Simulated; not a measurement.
# Re2Ag2O8, PBE: a self-consistent calculation at fixed positions

Program: an electronic-structure code (development build), plane waves with its own PAW datasets. The cell is a slab in vacuum. It was generated, and needn't be a real material.

## Input

Lengths are in Å, energies in eV and positions fractional. Keys for the starting density, mixing and convergence are left out.

```yaml
crystal:
  lattice:
    - [6.98748, 0.0, 0.0]
    - [-2.970271, 6.46562, 0.0]
    - [0.0, 0.0, 22.41412556]
  atoms:
    - { symbol: Re, position: [0.601843, 0.846725, 0.57699961] }
    - { symbol: Re, position: [0.098338, 0.848593, 0.49426061] }
    - { symbol: Ag, position: [0.592426, 0.345146, 0.49183497] }
    - { symbol: Ag, position: [0.100539, 0.351405, 0.57473041] }
    - { symbol: O, position: [0.36526, 0.445829, 0.42300039] }
    - { symbol: O, position: [0.229004, 0.814631, 0.43083205] }
    - { symbol: O, position: [0.499257, 0.586682, 0.55953466] }
    - { symbol: O, position: [0.141183, 0.718537, 0.55452984] }
    - { symbol: O, position: [0.836317, 0.751382, 0.47407851] }
    - { symbol: O, position: [0.97168, 0.387079, 0.46838674] }
    - { symbol: O, position: [0.208807, 0.125272, 0.50884042] }
    - { symbol: O, position: [0.570178, 0.981702, 0.51555624] }
kpoints:
  mp_grid: { grid: [3, 3, 1], shift: [0.5, 0.0, 0.0] }
magnetization:
  spin_polarized: false
scf:
  occupations: { method: fermi_dirac }
hamiltonian:
  pseudopotentials: { kind: paw }
  xc: pbe
basis:
  ecutwfc: 420
efield:
  axis: 3
  dipole_correction: true
```

## Result

- Free energy: -41436.3399 eV per cell, -3453.0283 eV per atom (its zero depends on the PAW datasets)
- Energy extrapolated to zero smearing: -41436.0175 eV per cell
- Valence electrons: 116
- k-points at the start of the run: 5
- Spin: not polarised

Electrons near each atom are the smooth valence density's integral over a sphere (radii in Å: Re 1.40, Ag 1.40, O 0.95). The spheres may overlap, only waves up to 11 Å⁻¹ are summed, and the values aren't ionic charges.

| Atom | Electrons |
|---|---|
| Re 1 | 14.25 |
| Re 2 | 15.36 |
| Ag 3 | 17.64 |
| Ag 4 | 17.69 |
| O 5 | 5.10 |
| O 6 | 5.61 |
| O 7 | 5.67 |
| O 8 | 5.74 |
| O 9 | 5.71 |
| O 10 | 5.18 |
| O 11 | 5.64 |
| O 12 | 5.61 |

Long-wave Fourier components of the smooth valence density, as the integral over the cell of the density times exp(-iG·r), in electrons:

| h k l | d, Å | Re | Im |
|---|---|---|---|
| 0 0 1 | 22.414 | -109 | 11.3 |
| 0 0 2 | 11.207 | 89.8 | -19.3 |
| 0 0 3 | 7.471 | -63.4 | 21.8 |
| 0 1 0 | 6.466 | -8.85 | 3.36 |
| 1 0 0 | 6.349 | -0.44 | -12.1 |
| 0 1 1 | 6.212 | 7.47 | -2.73 |
| 0 1 -1 | 6.212 | 8.01 | -2.80 |
| 1 0 1 | 6.109 | -0.08 | 11.1 |
| 1 0 -1 | 6.109 | 0.78 | 10.1 |
| 1 -1 0 | 5.935 | 0.53 | 0.40 |
| 1 -1 1 | 5.737 | -15.0 | 2.77 |
| 1 -1 -1 | 5.737 | 14.1 | 2.98 |
| 0 0 4 | 5.604 | 36.2 | -18.5 |
| 0 1 2 | 5.600 | -4.12 | 1.08 |

This state isn't known to be the ground state.
